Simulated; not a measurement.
# ScAg3, PBE: a self-consistent calculation at fixed positions

Program: an electronic-structure code (development build), plane waves with its own PAW datasets. The cell is a known structure type with other elements put in, at an estimated volume. It was generated, and needn't be a real material.

## Input

Lengths are in Å, energies in eV and positions fractional. Keys for the starting density, mixing and convergence are left out.

```yaml
crystal:
  lattice:
    - [4.116151, 0.0, 0.0]
    - [0.0, 4.116151, 0.0]
    - [0.0, 0.0, 4.116151]
  atoms:
    - { symbol: Sc, position: [0.0, 0.0, 0.0] }
    - { symbol: Ag, position: [0.0, 0.5, 0.5] }
    - { symbol: Ag, position: [0.5, 0.0, 0.5] }
    - { symbol: Ag, position: [0.5, 0.5, 0.0] }
kpoints:
  mp_grid: { grid: [5, 5, 5], shift: [0.5, 0.5, 0.5] }
magnetization:
  spin_polarized: false
scf:
  occupations: { method: fermi_dirac }
  lower_state_search: "off"
hamiltonian:
  pseudopotentials: { kind: paw }
  xc: pbe
basis:
  ecutwfc: 420
```

## Result

- Free energy: -24907.7351 eV per cell, -6226.9338 eV per atom (its zero depends on the PAW datasets)
- Energy extrapolated to zero smearing: -24907.6798 eV per cell
- Valence electrons: 68
- k-points at the start of the run: 10
- Spin: not polarised

Electrons near each atom are the smooth valence density's integral over a sphere (radii in Å: Sc 1.40, Ag 1.40). The spheres may overlap, only waves up to 11 Å⁻¹ are summed, and the values aren't ionic charges.

| Atom | Electrons |
|---|---|
| Sc 1 | 9.53 |
| Ag 2 | 18.20 |
| Ag 3 | 18.20 |
| Ag 4 | 18.20 |

Long-wave Fourier components of the smooth valence density, as its integral over the cell times exp(-iG·r), in electrons:

| h k l | d, Å | Re | Im |
|---|---|---|---|
| 0 0 1 | 4.116 | -7.27 | 0.00 |
| 0 1 0 | 4.116 | -7.27 | 0.00 |
| 1 0 0 | 4.116 | -7.27 | 0.00 |
| 0 1 1 | 2.911 | -6.23 | 0.00 |
| 0 1 -1 | 2.911 | -6.23 | 0.00 |
| 1 0 1 | 2.911 | -6.23 | 0.00 |
| 1 0 -1 | 2.911 | -6.23 | 0.00 |
| 1 1 0 | 2.911 | -6.23 | 0.00 |
| 1 -1 0 | 2.911 | -6.23 | 0.00 |
| 1 1 1 | 2.377 | 35.7 | 0.00 |
| 1 1 -1 | 2.377 | 35.7 | 0.00 |
| 1 -1 1 | 2.377 | 35.7 | 0.00 |
| 1 -1 -1 | 2.377 | 35.7 | 0.00 |
| 0 0 2 | 2.058 | 30.2 | 0.00 |

This state isn't known to be the ground state.
